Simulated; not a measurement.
# Hg2F2Cu2, LDA: a self-consistent calculation at fixed positions

Program: an electronic-structure code (development build), plane waves with its own PAW datasets. The cell is a known structure type with other elements put in, at an estimated volume. It was generated, and needn't be a real material.

## Input

Lengths are in Å, energies in eV and positions fractional. Keys for the starting density, mixing and convergence are left out.

```yaml
crystal:
  lattice:
    - [3.801102, 0.0, 0.0]
    - [0.0, 3.801102, 0.0]
    - [0.0, 0.0, 6.308857]
  atoms:
    - { symbol: Hg, position: [0.0, 0.5, 0.2077] }
    - { symbol: Hg, position: [0.5, 0.0, 0.7923] }
    - { symbol: F, position: [0.0, 0.5, 0.6524] }
    - { symbol: F, position: [0.5, 0.0, 0.3476] }
    - { symbol: Cu, position: [0.0, 0.0, 0.0] }
    - { symbol: Cu, position: [0.5, 0.5, 0.0] }
kpoints:
  mp_grid: { grid: [5, 5, 3], shift: [0.5, 0.5, 0.5] }
magnetization:
  spin_polarized: false
scf:
  occupations: { method: fermi_dirac }
  lower_state_search: "off"
hamiltonian:
  pseudopotentials: { kind: paw }
  xc: lda
basis:
  ecutwfc: 420
```

## Result

- Free energy: -41738.9165 eV per cell, -6956.4861 eV per atom (its zero depends on the PAW datasets)
- Energy extrapolated to zero smearing: -41738.9128 eV per cell
- Valence electrons: 92
- k-points at the start of the run: 12
- Spin: not polarised

Electrons near each atom are the smooth valence density's integral over a sphere (radii in Å: Hg 1.40, F 0.96, Cu 1.40). The spheres may overlap, only waves up to 11 Å⁻¹ are summed, and the values aren't ionic charges.

| Atom | Electrons |
|---|---|
| Hg 1 | 18.81 |
| Hg 2 | 18.81 |
| F 3 | 6.55 |
| F 4 | 6.55 |
| Cu 5 | 19.32 |
| Cu 6 | 19.32 |

Long-wave Fourier components of the smooth valence density, as its integral over the cell times exp(-iG·r), in electrons:

| h k l | d, Å | Re | Im |
|---|---|---|---|
| 0 0 1 | 6.309 | 37.0 | 0.00 |
| 0 1 1 | 3.256 | 0.00 | 16.2 |
| 0 1 -1 | 3.256 | 0.00 | -16.2 |
| 1 0 1 | 3.256 | 0.00 | -16.2 |
| 1 0 -1 | 3.256 | 0.00 | 16.2 |
| 0 0 2 | 3.154 | 3.88 | 0.00 |
| 1 1 0 | 2.688 | -5.22 | 0.00 |
| 1 -1 0 | 2.688 | -5.22 | 0.00 |
| 1 1 1 | 2.473 | 26.3 | 0.00 |
| 1 1 -1 | 2.473 | 26.3 | 0.00 |
| 1 -1 1 | 2.473 | 26.3 | 0.00 |
| 1 -1 -1 | 2.473 | 26.3 | 0.00 |
| 0 1 2 | 2.427 | 0.00 | 19.5 |
| 0 1 -2 | 2.427 | 0.00 | -19.5 |

This state isn't known to be the ground state.
